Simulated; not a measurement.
# Mn2Ge2La, r2SCAN with spin-orbit coupling: a self-consistent calculation at fixed positions

Program: an electronic-structure code (development build), plane waves with its own PAW datasets. The cell is a known structure type with other elements put in, at an estimated volume. It was generated, and needn't be a real material.

## Input

Lengths are in Å, energies in eV and positions fractional. Keys for the starting density, mixing and convergence are left out.

```yaml
crystal:
  lattice:
    - [0.0, 4.140494, 0.0]
    - [4.140494, 0.0, 0.0]
    - [2.070247, 2.070247, -5.384759]
  atoms:
    - { symbol: Mn, position: [0.75, 0.25, 0.5] }
    - { symbol: Mn, position: [0.25, 0.75, 0.5] }
    - { symbol: Ge, position: [0.381, 0.381, 0.238] }
    - { symbol: Ge, position: [0.619, 0.619, 0.762] }
    - { symbol: La, position: [0.0, 0.0, 0.0] }
kpoints:
  mp_grid: { grid: [5, 5, 4], shift: [0.5, 0.5, 0.5] }
magnetization:
  noncollinear: true
  spin_orbit: true
scf:
  occupations: { method: fermi_dirac }
hamiltonian:
  pseudopotentials: { kind: paw_fr }
  xc: r2scan
basis:
  ecutwfc: 500
```

## Result

- Free energy: -22657.1076 eV per cell, -4531.4215 eV per atom (its zero depends on the PAW datasets)
- Energy extrapolated to zero smearing: -22656.9732 eV per cell
- Valence electrons: 69
- k-points at the start of the run: 30
- Spin: spinor wavefunctions, with every site's spin moment under 0.01 μB

Electrons near each atom are the smooth valence density's integral over a sphere (radii in Å: Mn 1.40, Ge 1.40, La 1.40). The spheres may overlap, only waves up to 11 Å⁻¹ are summed, and the values aren't ionic charges.

| Atom | Electrons |
|---|---|
| Mn 1 | 14.56 |
| Mn 2 | 14.56 |
| Ge 3 | 13.29 |
| Ge 4 | 13.29 |
| La 5 | 8.25 |

Long-wave Fourier components of the smooth valence density, as its integral over the cell times exp(-iG·r), in electrons:

| h k l | d, Å | Re | Im |
|---|---|---|---|
| 0 0 1 | 5.385 | -17.0 | 0.00 |
| 0 1 0 | 3.865 | -10.4 | 0.00 |
| 0 1 1 | 3.865 | -10.4 | 0.00 |
| 1 0 0 | 3.865 | -10.4 | 0.00 |
| 1 0 1 | 3.865 | -10.4 | 0.00 |
| 1 1 1 | 2.928 | 2.43 | 0.00 |
| 1 -1 0 | 2.928 | 2.43 | 0.00 |
| 0 1 2 | 2.712 | 14.6 | 0.00 |
| 0 1 -1 | 2.712 | 14.6 | 0.00 |
| 1 0 2 | 2.712 | 14.6 | 0.00 |
| 1 0 -1 | 2.712 | 14.6 | 0.00 |
| 0 0 2 | 2.692 | 4.42 | 0.00 |
| 1 1 0 | 2.572 | 22.9 | 0.00 |
| 1 1 2 | 2.572 | 22.9 | 0.00 |

A later search on this cell and these settings reached a state 570 meV per atom lower, so the state above isn't the ground state.
